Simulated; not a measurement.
# ZnPd, r2SCAN +U: a self-consistent calculation at fixed positions

Program: an electronic-structure code (development build), plane waves with its own PAW datasets. The cell is a known structure type with other elements put in, then strained and with its atoms displaced. It was generated, and needn't be a real material.

## Input

Lengths are in Å, energies in eV and positions fractional. Keys for the starting density, mixing and convergence are left out.

```yaml
crystal:
  lattice:
    - [2.898012, 0.01517, 0.011997]
    - [0.01517, 2.919004, -0.008278]
    - [0.011997, -0.008278, 2.901279]
  atoms:
    - { symbol: Zn, position: [0.501867, 0.373964, 0.470385] }
    - { symbol: Pd, position: [0.974102, 0.974807, 0.014215] }
kpoints:
  mp_grid: { grid: [6, 6, 6], shift: [0.5, 0.0, 0.5] }
magnetization:
  spin_polarized: false
scf:
  occupations: { method: cold, width: 0.0919 }
  lower_state_search: "off"
hamiltonian:
  pseudopotentials: { kind: paw }
  xc: r2scan
  hubbard:
    projectors: all-electron-ortho-atomic
    sites: [{ species: Zn, l: d, u_eff: 6.13 }]
basis:
  ecutwfc: 500
```

## Result

- Free energy: -10311.7065 eV per cell, -5155.8532 eV per atom (its zero depends on the PAW datasets)
- Energy extrapolated to zero smearing: -10311.7067 eV per cell
- Valence electrons: 30
- k-points at the start of the run: 108
- Spin: not polarised

Electrons near each atom are the smooth valence density's integral over a sphere (radii in Å: Zn 1.40, Pd 1.40). The spheres may overlap, only waves up to 11 Å⁻¹ are summed, and the values aren't ionic charges.

| Atom | Electrons |
|---|---|
| Zn 1 | 12.05 |
| Pd 2 | 17.81 |

Eigenvalues of the Hubbard occupation matrices (for one spin):

- Zn 1 3d: 1.00 1.00 1.00 1.00 1.00

Long-wave Fourier components of the smooth valence density, as its integral over the cell times exp(-iG·r), in electrons:

| h k l | d, Å | Re | Im |
|---|---|---|---|
| 0 1 0 | 2.919 | 5.44 | -4.18 |
| 0 0 1 | 2.901 | 3.17 | -2.57 |
| 1 0 0 | 2.898 | 2.91 | 1.95 |
| 1 1 0 | 2.067 | 12.0 | 7.06 |
| 0 1 -1 | 2.064 | 12.9 | 5.63 |
| 1 0 1 | 2.059 | 14.2 | 1.70 |
| 0 1 1 | 2.052 | 11.3 | 5.93 |
| 1 -1 0 | 2.046 | 12.1 | -4.65 |
| 1 0 -1 | 2.042 | 13.8 | 0.63 |
| 1 1 1 | 1.685 | 2.22 | -3.26 |
| 1 1 -1 | 1.682 | 0.47 | -0.88 |
| 1 -1 1 | 1.680 | 0.97 | 2.71 |
| 1 -1 -1 | 1.664 | 2.35 | 5.03 |
| 0 2 0 | 1.459 | 3.64 | 5.92 |

This state isn't known to be the ground state.
